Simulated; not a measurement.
# Ga2Mo6, PBE: a self-consistent calculation at fixed positions

Program: an electronic-structure code (development build), plane waves with its own PAW datasets. The cell matches entry 4003977 of the Crystallography Open Database, at 1.016 times its volume per atom.

## Input

Lengths are in Å, energies in eV and positions fractional. Keys for the starting density, mixing and convergence are left out.

```yaml
crystal:
  lattice:
    - [4.964566, 0.0, 0.0]
    - [0.0, 4.964566, 0.0]
    - [0.0, 0.0, 4.964566]
  atoms:
    - { symbol: Ga, position: [0.0, 0.0, 0.0] }
    - { symbol: Ga, position: [0.5, 0.5, 0.5] }
    - { symbol: Mo, position: [0.25, 0.0, 0.5] }
    - { symbol: Mo, position: [0.5, 0.75, 0.0] }
    - { symbol: Mo, position: [0.75, 0.0, 0.5] }
    - { symbol: Mo, position: [0.5, 0.25, 0.0] }
    - { symbol: Mo, position: [0.0, 0.5, 0.75] }
    - { symbol: Mo, position: [0.0, 0.5, 0.25] }
kpoints:
  mp_grid: { grid: [4, 4, 4], shift: [0.0, 0.0, 0.0] }
magnetization:
  spin_polarized: false
scf:
  occupations: { method: fermi_dirac }
  lower_state_search: "off"
hamiltonian:
  pseudopotentials: { kind: paw }
  xc: pbe
basis:
  ecutwfc: 420
```

## Result

- Free energy: -37303.3911 eV per cell, -4662.9239 eV per atom (its zero depends on the PAW datasets)
- Energy extrapolated to zero smearing: -37303.3310 eV per cell
- Valence electrons: 110
- k-points at the start of the run: 10
- Spin: not polarised

Electrons near each atom are the smooth valence density's integral over a sphere (radii in Å: Ga 1.40, Mo 1.40). The spheres may overlap, only waves up to 11 Å⁻¹ are summed, and the values aren't ionic charges.

| Atom | Electrons |
|---|---|
| Ga 1 | 12.56 |
| Ga 2 | 12.56 |
| Mo 3 | 12.84 |
| Mo 4 | 12.84 |
| Mo 5 | 12.84 |
| Mo 6 | 12.84 |
| Mo 7 | 12.84 |
| Mo 8 | 12.84 |

Long-wave Fourier components of the smooth valence density, as its integral over the cell times exp(-iG·r), in electrons:

| h k l | d, Å | Re | Im |
|---|---|---|---|
| 0 1 1 | 3.510 | 1.81 | 0.00 |
| 0 1 -1 | 3.510 | 1.81 | 0.00 |
| 1 0 1 | 3.510 | 1.81 | 0.00 |
| 1 0 -1 | 3.510 | 1.81 | 0.00 |
| 1 1 0 | 3.510 | 1.81 | 0.00 |
| 1 -1 0 | 3.510 | 1.81 | 0.00 |
| 0 0 2 | 2.482 | 28.5 | 0.00 |
| 0 2 0 | 2.482 | 28.5 | 0.00 |
| 2 0 0 | 2.482 | 28.5 | 0.00 |
| 0 1 2 | 2.220 | 20.6 | 0.00 |
| 0 1 -2 | 2.220 | 20.6 | 0.00 |
| 0 2 1 | 2.220 | -20.6 | 0.00 |
| 0 2 -1 | 2.220 | -20.6 | 0.00 |
| 1 0 2 | 2.220 | -20.6 | 0.00 |

This state isn't known to be the ground state.
